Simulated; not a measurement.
# Rb2B2Se2, r2SCAN: a self-consistent calculation at fixed positions

Program: an electronic-structure code (development build), plane waves with its own PAW datasets. The cell is a known structure type with other elements put in, then strained and with its atoms displaced. It was generated, and needn't be a real material.

## Input

Lengths are in Å, energies in eV and positions fractional. Keys for the starting density, mixing and convergence are left out.

```yaml
crystal:
  lattice:
    - [4.443485, 0.014593, -0.001867]
    - [0.014593, 4.425114, -0.013441]
    - [-0.003005, -0.021635, 7.17033]
  atoms:
    - { symbol: Rb, position: [0.918691, 0.487076, 0.648099] }
    - { symbol: Rb, position: [0.527245, 0.982987, 0.33951] }
    - { symbol: B, position: [0.004013, 0.032479, 0.024546] }
    - { symbol: B, position: [0.444397, 0.495712, 0.992019] }
    - { symbol: Se, position: [0.982309, 0.541056, 0.208062] }
    - { symbol: Se, position: [0.461517, 0.991299, 0.831793] }
kpoints:
  mp_grid: { grid: [4, 4, 3], shift: [0.0, 0.0, 0.0] }
magnetization:
  spin_polarized: false
scf:
  occupations: { method: cold, width: 0.0484 }
  lower_state_search: "off"
hamiltonian:
  pseudopotentials: { kind: paw }
  xc: r2scan
basis:
  ecutwfc: 500
```

## Result

- Free energy: -17821.4950 eV per cell, -2970.2492 eV per atom (its zero depends on the PAW datasets)
- Energy extrapolated to zero smearing: -17821.4947 eV per cell
- Valence electrons: 56
- k-points at the start of the run: 26
- Spin: not polarised

Electrons near each atom are the smooth valence density's integral over a sphere (radii in Å: Rb 1.40, B 1.15, Se 1.40). The spheres may overlap, only waves up to 11 Å⁻¹ are summed, and the values aren't ionic charges.

| Atom | Electrons |
|---|---|
| Rb 1 | 7.50 |
| Rb 2 | 7.53 |
| B 3 | 2.15 |
| B 4 | 2.15 |
| Se 5 | 15.01 |
| Se 6 | 14.99 |

Long-wave Fourier components of the smooth valence density, as its integral over the cell times exp(-iG·r), in electrons:

| h k l | d, Å | Re | Im |
|---|---|---|---|
| 0 0 1 | 7.170 | 7.83 | -2.06 |
| 1 0 0 | 4.443 | -0.23 | 1.59 |
| 0 1 0 | 4.425 | 0.35 | 3.80 |
| 1 0 -1 | 3.778 | -5.25 | 11.0 |
| 0 1 -1 | 3.776 | 0.01 | -12.7 |
| 1 0 1 | 3.776 | 0.02 | -18.3 |
| 0 1 1 | 3.756 | 6.48 | 14.1 |
| 0 0 2 | 3.585 | -17.4 | 3.70 |
| 1 1 0 | 3.146 | -27.3 | -3.63 |
| 1 -1 0 | 3.125 | -27.0 | -6.08 |
| 1 1 -1 | 2.886 | -7.45 | -1.63 |
| 1 1 1 | 2.876 | 4.81 | 2.10 |
| 1 -1 1 | 2.869 | -0.91 | -0.27 |
| 1 -1 -1 | 2.861 | -1.47 | -1.62 |

This state isn't known to be the ground state.
